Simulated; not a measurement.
# K2Zn2Sb2, a composed functional: a self-consistent calculation at fixed positions

Program: an electronic-structure code (development build), plane waves with its own PAW datasets. The cell is strained, with displaced atoms. It was generated, and needn't be a real material.

## Input

Lengths are in Å, energies in eV and positions fractional. Keys for the starting density, mixing and convergence are left out.

```yaml
crystal:
  lattice:
    - [4.558242, 0.049565, 0.017115]
    - [-2.236197, 3.836176, -0.035375]
    - [0.039583, -0.071617, 10.109449]
  atoms:
    - { symbol: K, position: [0.981411, 0.95204, 0.01214] }
    - { symbol: K, position: [0.998243, 0.069386, 0.500289] }
    - { symbol: Zn, position: [0.282329, 0.604705, 0.762596] }
    - { symbol: Zn, position: [0.699298, 0.299927, 0.241605] }
    - { symbol: Sb, position: [0.354607, 0.733919, 0.232059] }
    - { symbol: Sb, position: [0.710085, 0.358898, 0.753558] }
kpoints:
  mp_grid: { grid: [5, 5, 2], shift: [0.0, 0.0, 0.5] }
magnetization:
  spin_polarized: false
scf:
  occupations: { method: fermi_dirac }
  lower_state_search: "off"
hamiltonian:
  pseudopotentials: { kind: paw }
  xc: { exchange: { b88: 0.31, pbe: 0.69 }, correlation: pbe }
basis:
  ecutwfc: 420
```

## Result

- Free energy: -22704.4665 eV per cell, -3784.0778 eV per atom (its zero depends on the PAW datasets)
- Energy extrapolated to zero smearing: -22704.4556 eV per cell
- Valence electrons: 72
- k-points at the start of the run: 25
- Spin: not polarised

Electrons near each atom are the smooth valence density's integral over a sphere (radii in Å: K 1.40, Zn 1.40, Sb 1.40). The spheres may overlap, only waves up to 11 Å⁻¹ are summed, and the values aren't ionic charges.

| Atom | Electrons |
|---|---|
| K 1 | 7.87 |
| K 2 | 7.82 |
| Zn 3 | 11.37 |
| Zn 4 | 11.45 |
| Sb 5 | 13.39 |
| Sb 6 | 13.31 |

Long-wave Fourier components of the smooth valence density, as the integral over the cell of the density times exp(-iG·r), in electrons:

| h k l | d, Å | Re | Im |
|---|---|---|---|
| 0 0 1 | 10.108 | 3.43 | -0.55 |
| 0 0 2 | 5.054 | -30.8 | -2.74 |
| 1 0 0 | 3.963 | -1.99 | 2.47 |
| 1 -1 0 | 3.887 | -14.5 | 3.18 |
| 0 1 0 | 3.860 | -6.89 | -1.58 |
| 1 0 -1 | 3.690 | -0.74 | -4.72 |
| 1 0 1 | 3.689 | -1.52 | 4.04 |
| 1 -1 1 | 3.645 | 0.34 | 1.62 |
| 0 1 -1 | 3.623 | -4.66 | 15.5 |
| 1 -1 -1 | 3.611 | -2.74 | -6.84 |
| 0 1 1 | 3.589 | 3.17 | -5.14 |
| 0 0 3 | 3.369 | -7.49 | -1.61 |
| 1 0 -2 | 3.119 | 22.2 | -1.32 |
| 1 0 2 | 3.118 | 22.7 | -0.58 |

This state isn't known to be the ground state.
